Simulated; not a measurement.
# Ce3Pd3Mg3, PBE: a self-consistent calculation at fixed positions

Program: an electronic-structure code (development build), plane waves with its own PAW datasets. The cell is strained, with displaced atoms. It was generated, and needn't be a real material.

## Input

Lengths are in Å, energies in eV and positions fractional. Keys for the starting density, mixing and convergence are left out.

```yaml
crystal:
  lattice:
    - [3.515961, 6.223495, 0.070578]
    - [-3.918346, 6.455813, 0.118029]
    - [-0.025378, 0.058238, 3.968583]
  atoms:
    - { symbol: Ce, position: [0.561622, 0.43565, 0.488076] }
    - { symbol: Ce, position: [0.416764, 0.006385, 0.483832] }
    - { symbol: Ce, position: [0.998378, 0.57707, 0.521432] }
    - { symbol: Pd, position: [0.996752, 0.003392, 0.479414] }
    - { symbol: Mg, position: [0.23503, 0.766158, 0.006122] }
    - { symbol: Mg, position: [0.776201, 0.001786, 0.986542] }
    - { symbol: Mg, position: [0.991245, 0.246466, 0.014728] }
    - { symbol: Pd, position: [0.330434, 0.328632, 0.018128] }
    - { symbol: Pd, position: [0.642632, 0.6732, 0.978154] }
kpoints:
  mp_grid: { grid: [3, 3, 5], shift: [0.5, 0.0, 0.0] }
magnetization:
  spin_polarized: false
scf:
  occupations: { method: fermi_dirac }
  lower_state_search: "off"
hamiltonian:
  pseudopotentials: { kind: paw }
  xc: pbe
basis:
  ecutwfc: 420
```

## Result

- Free energy: -46421.1802 eV per cell, -5157.9089 eV per atom (its zero depends on the PAW datasets)
- Energy extrapolated to zero smearing: -46420.8579 eV per cell
- Valence electrons: 120
- k-points at the start of the run: 23
- Spin: not polarised

Electrons near each atom are the smooth valence density's integral over a sphere (radii in Å: Ce 1.40, Pd 1.40, Mg 1.40). The spheres may overlap, only waves up to 11 Å⁻¹ are summed, and the values aren't ionic charges.

| Atom | Electrons |
|---|---|
| Ce 1 | 9.44 |
| Ce 2 | 9.42 |
| Ce 3 | 9.41 |
| Pd 4 | 17.48 |
| Mg 5 | 9.24 |
| Mg 6 | 9.23 |
| Mg 7 | 9.20 |
| Pd 8 | 17.46 |
| Pd 9 | 17.45 |

Long-wave Fourier components of the smooth valence density, as its integral over the cell times exp(-iG·r), in electrons:

| h k l | d, Å | Re | Im |
|---|---|---|---|
| 0 1 0 | 6.585 | 3.52 | -0.09 |
| 1 1 0 | 6.328 | 4.97 | -1.32 |
| 1 0 0 | 6.235 | 2.16 | -1.83 |
| 0 0 1 | 3.967 | 17.7 | -2.15 |
| 1 2 0 | 3.771 | 27.3 | 5.99 |
| 1 -1 0 | 3.711 | 27.0 | 6.32 |
| 2 1 0 | 3.573 | 25.8 | 1.62 |
| 0 1 1 | 3.437 | -15.7 | -2.00 |
| 1 1 1 | 3.406 | -10.1 | -3.48 |
| 0 1 -1 | 3.361 | -7.91 | 2.07 |
| 1 0 1 | 3.354 | -16.4 | -1.62 |
| 1 0 -1 | 3.340 | -9.25 | 0.52 |
| 1 1 -1 | 3.318 | -11.8 | 1.28 |
| 0 2 0 | 3.293 | 3.17 | -0.33 |

This state isn't known to be the ground state.
